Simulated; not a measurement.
# RbIO3La2Fe2Ge6, r2SCAN +U: a self-consistent calculation at fixed positions

Program: an electronic-structure code (development build), plane waves with its own PAW datasets. The cell is a stack of two films. It was generated, and needn't be a real material.

## Input

Lengths are in Å, energies in eV and positions fractional. Keys for the starting density, mixing and convergence are left out.

```yaml
crystal:
  lattice:
    - [4.465337, 0.097591, 0.032254]
    - [-0.097591, -4.568991, 0.02708]
    - [0.105562, -0.088627, 15.094989]
  atoms:
    - { symbol: Rb, position: [0.434214, 0.694276, 0.091953] }
    - { symbol: I, position: [0.989598, 0.194676, 0.234323] }
    - { symbol: O, position: [0.012015, 0.195204, 0.072523] }
    - { symbol: O, position: [0.026709, 0.680558, 0.247788] }
    - { symbol: O, position: [0.487524, 0.212749, 0.23584] }
    - { symbol: La, position: [0.450825, 0.749844, 0.567442] }
    - { symbol: La, position: [0.927447, 0.288547, 0.875879] }
    - { symbol: Fe, position: [0.938978, 0.249027, 0.458022], spin: 4.0 }
    - { symbol: Fe, position: [0.443835, 0.690964, 0.776235], spin: 4.0 }
    - { symbol: Ge, position: [0.963735, 0.201464, 0.587744] }
    - { symbol: Ge, position: [0.492784, 0.769876, 0.920791] }
    - { symbol: Ge, position: [0.407016, 0.221186, 0.377668] }
    - { symbol: Ge, position: [0.993687, 0.680801, 0.72771] }
    - { symbol: Ge, position: [0.955954, 0.725555, 0.381842] }
    - { symbol: Ge, position: [0.441786, 0.223465, 0.716908] }
kpoints:
  mp_grid: { grid: [4, 4, 2], shift: [0.5, 0.0, 0.5] }
magnetization:
  spin_polarized: true
scf:
  occupations: { method: fermi_dirac }
hamiltonian:
  pseudopotentials: { kind: paw }
  xc: r2scan
  hubbard:
    projectors: all-electron-ortho-atomic
    sites: [{ species: Fe, l: d, u: 4.16, j: 0.48 }]
basis:
  ecutwfc: 500
```

## Result

- Free energy: -59819.4284 eV per cell, -3987.9619 eV per atom (its zero depends on the PAW datasets)
- Energy extrapolated to zero smearing: -59819.3248 eV per cell
- Valence electrons: 182
- k-points at the start of the run: 16
- Spin: collinear
- Total spin moment of the cell: about 4.2 μB

Electrons near each atom are the smooth valence density's integral over a sphere (radii in Å: Rb 1.40, I 1.40, O 0.95, La 1.40, Fe 1.40, Ge 1.40). The spheres may overlap, only waves up to 11 Å⁻¹ are summed, and the values aren't ionic charges. The spin moments are the program's own, from other spheres that don't overlap.

| Atom | Electrons | Spin moment, μB |
|---|---|---|
| Rb 1 | 7.54 | -0.02 |
| I 2 | 14.92 | 0.06 |
| O 3 | 5.40 | 0.39 |
| O 4 | 5.56 | -0.03 |
| O 5 | 5.56 | -0.02 |
| La 6 | 8.23 | -0.10 |
| La 7 | 8.19 | -0.05 |
| Fe 8 | 16.05 | 2.30 |
| Fe 9 | 16.11 | 2.46 |
| Ge 10 | 13.46 | -0.07 |
| Ge 11 | 13.08 | -0.11 |
| Ge 12 | 12.81 | -0.04 |
| Ge 13 | 13.21 | -0.05 |
| Ge 14 | 12.84 | -0.02 |
| Ge 15 | 13.01 | -0.04 |

Long-wave Fourier components of the smooth valence density, as its integral over the cell times exp(-iG·r), in electrons:

| h k l | d, Å | Re | Im |
|---|---|---|---|
| 0 0 1 | 15.093 | -24.2 | 9.40 |
| 0 0 2 | 7.546 | -24.7 | 15.1 |
| 0 0 3 | 5.031 | -0.22 | -13.4 |
| 0 1 0 | 4.566 | -1.05 | -13.0 |
| 1 0 0 | 4.462 | 13.9 | -6.82 |
| 0 1 1 | 4.385 | -27.9 | 13.8 |
| 0 1 -1 | 4.355 | 21.5 | 33.1 |
| 1 0 1 | 4.296 | -20.7 | -29.4 |
| 1 0 -1 | 4.262 | -26.7 | 21.7 |
| 0 1 2 | 3.928 | -2.90 | -11.0 |
| 0 1 -2 | 3.885 | 16.7 | -2.10 |
| 1 0 2 | 3.866 | 3.31 | 4.60 |
| 1 0 -2 | 3.816 | 8.98 | 16.9 |
| 0 0 4 | 3.773 | 9.86 | 13.1 |

This state isn't known to be the ground state.
